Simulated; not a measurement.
# Se8La4Cu4, a composed functional: a self-consistent calculation at fixed positions

Program: an electronic-structure code (development build), plane waves with its own PAW datasets. The cell is strained, with displaced atoms. It was generated, and needn't be a real material.

## Input

Lengths are in Å, energies in eV and positions fractional. Keys for the starting density, mixing and convergence are left out.

```yaml
crystal:
  lattice:
    - [6.595749, 0.012861, -0.012171]
    - [0.01431, 7.353996, 0.182079]
    - [-0.931886, 0.169735, 7.15604]
  atoms:
    - { symbol: Se, position: [0.587106, 0.270809, 0.004947] }
    - { symbol: Se, position: [0.405167, 0.776589, 0.509725] }
    - { symbol: Se, position: [0.416223, 0.727695, 0.998402] }
    - { symbol: Se, position: [0.586785, 0.218944, 0.507997] }
    - { symbol: La, position: [0.306388, 0.041811, 0.204304] }
    - { symbol: La, position: [0.686614, 0.54418, 0.295104] }
    - { symbol: La, position: [0.689652, 0.950972, 0.79313] }
    - { symbol: La, position: [0.307788, 0.449734, 0.696815] }
    - { symbol: Se, position: [0.101193, 0.37614, 0.275228] }
    - { symbol: Se, position: [0.898572, 0.888011, 0.226427] }
    - { symbol: Se, position: [0.89665, 0.612762, 0.719515] }
    - { symbol: Se, position: [0.10209, 0.105191, 0.767262] }
    - { symbol: Cu, position: [0.080778, 0.665101, 0.051979] }
    - { symbol: Cu, position: [0.93063, 0.16008, 0.446525] }
    - { symbol: Cu, position: [0.913691, 0.336776, 0.955852] }
    - { symbol: Cu, position: [0.075054, 0.837517, 0.555946] }
kpoints:
  mp_grid: { grid: [3, 3, 3], shift: [0.0, 0.5, 0.0] }
magnetization:
  spin_polarized: false
scf:
  occupations: { method: gaussian, width: 0.1732 }
  lower_state_search: "off"
hamiltonian:
  pseudopotentials: { kind: paw }
  xc: { exchange: { rpw86: 0.26, pbe: 0.74 }, correlation: lyp }
basis:
  ecutwfc: 420
```

## Result

- Free energy: -95409.5158 eV per cell, -5963.0947 eV per atom (its zero depends on the PAW datasets)
- Energy extrapolated to zero smearing: -95409.5158 eV per cell
- Valence electrons: 248
- k-points at the start of the run: 14
- Spin: not polarised

Electrons near each atom are the smooth valence density's integral over a sphere (radii in Å: Se 1.40, La 1.40, Cu 1.40). The spheres may overlap, only waves up to 11 Å⁻¹ are summed, and the values aren't ionic charges.

| Atom | Electrons |
|---|---|
| Se 1 | 15.32 |
| Se 2 | 15.36 |
| Se 3 | 15.30 |
| Se 4 | 15.32 |
| La 5 | 8.23 |
| La 6 | 8.24 |
| La 7 | 8.24 |
| La 8 | 8.26 |
| Se 9 | 15.26 |
| Se 10 | 15.23 |
| Se 11 | 15.23 |
| Se 12 | 15.23 |
| Cu 13 | 18.60 |
| Cu 14 | 18.72 |
| Cu 15 | 18.64 |
| Cu 16 | 18.77 |

Long-wave Fourier components of the smooth valence density, as the integral over the cell of the density times exp(-iG·r), in electrons:

| h k l | d, Å | Re | Im |
|---|---|---|---|
| 0 1 0 | 7.348 | 3.18 | 0.10 |
| 0 0 1 | 7.148 | -1.36 | 0.67 |
| 1 0 0 | 6.539 | 47.4 | -0.47 |
| 0 1 1 | 5.253 | -30.9 | 0.94 |
| 1 0 -1 | 5.175 | -2.27 | 3.97 |
| 0 1 -1 | 5.003 | -25.3 | -0.47 |
| 1 1 0 | 4.910 | 28.0 | -1.25 |
| 1 -1 0 | 4.860 | -25.6 | -1.34 |
| 1 0 1 | 4.537 | -1.79 | 0.42 |
| 1 -1 -1 | 4.286 | -29.8 | 0.90 |
| 1 1 -1 | 4.178 | -22.8 | -0.66 |
| 1 1 1 | 3.928 | -10.7 | 0.25 |
| 1 -1 1 | 3.796 | -11.2 | -1.22 |
| 0 2 0 | 3.674 | -50.6 | 0.20 |

This state isn't known to be the ground state.
